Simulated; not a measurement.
# Sn2ZnNa6, r2SCAN: a self-consistent calculation at fixed positions

Program: an electronic-structure code (development build), plane waves with its own PAW datasets. The cell is strained, with displaced atoms. It was generated, and needn't be a real material.

## Input

Lengths are in Å, energies in eV and positions fractional. Keys for the starting density, mixing and convergence are left out.

```yaml
crystal:
  lattice:
    - [0.021858, 5.625072, 0.047481]
    - [5.041904, -2.792414, -0.009289]
    - [1.285074, -0.074794, -9.11506]
  atoms:
    - { symbol: Sn, position: [0.19865, 0.294118, 0.765469] }
    - { symbol: Sn, position: [0.905943, 0.736573, 0.235738] }
    - { symbol: Zn, position: [0.003431, 0.986974, 0.992154] }
    - { symbol: Na, position: [0.474651, 0.955001, 0.707505] }
    - { symbol: Na, position: [0.520501, 0.054999, 0.280769] }
    - { symbol: Na, position: [0.294062, 0.63544, 0.043819] }
    - { symbol: Na, position: [0.718501, 0.423628, 0.934266] }
    - { symbol: Na, position: [0.166431, 0.317415, 0.417511] }
    - { symbol: Na, position: [0.845131, 0.665618, 0.572438] }
kpoints:
  mp_grid: { grid: [4, 4, 2], shift: [0.5, 0.0, 0.0] }
magnetization:
  spin_polarized: false
scf:
  occupations: { method: fermi_dirac, width: 0.1054 }
  lower_state_search: "off"
hamiltonian:
  pseudopotentials: { kind: paw }
  xc: r2scan
basis:
  ecutwfc: 500
```

## Result

- Free energy: -24336.2280 eV per cell, -2704.0253 eV per atom (its zero depends on the PAW datasets)
- Energy extrapolated to zero smearing: -24336.2172 eV per cell
- Valence electrons: 94
- k-points at the start of the run: 16
- Spin: not polarised

Electrons near each atom are the smooth valence density's integral over a sphere (radii in Å: Sn 1.40, Zn 1.40, Na 1.40). The spheres may overlap, only waves up to 11 Å⁻¹ are summed, and the values aren't ionic charges.

| Atom | Electrons |
|---|---|
| Sn 1 | 12.32 |
| Sn 2 | 12.33 |
| Zn 3 | 11.35 |
| Na 4 | 8.24 |
| Na 5 | 8.24 |
| Na 6 | 8.26 |
| Na 7 | 8.26 |
| Na 8 | 8.21 |
| Na 9 | 8.21 |

Long-wave Fourier components of the smooth valence density, as its integral over the cell times exp(-iG·r), in electrons:

| h k l | d, Å | Re | Im |
|---|---|---|---|
| 0 0 1 | 9.118 | 11.0 | 1.03 |
| 0 1 0 | 5.005 | 1.80 | 2.65 |
| 1 0 0 | 4.925 | 12.7 | -5.06 |
| 1 -1 0 | 4.882 | 11.4 | -6.93 |
| 0 1 1 | 4.665 | 15.1 | 0.12 |
| 0 0 2 | 4.559 | -5.05 | 2.31 |
| 1 -1 -1 | 4.458 | 9.27 | -4.63 |
| 1 0 1 | 4.431 | 11.4 | -5.58 |
| 1 0 -1 | 4.241 | -3.14 | 4.14 |
| 1 -1 1 | 4.165 | -4.91 | 2.60 |
| 0 1 -1 | 4.154 | -11.1 | 5.98 |
| 0 1 2 | 3.627 | 9.25 | 1.47 |
| 1 -1 -2 | 3.477 | 12.1 | -2.23 |
| 1 0 2 | 3.436 | 15.7 | 3.65 |

This state isn't known to be the ground state.
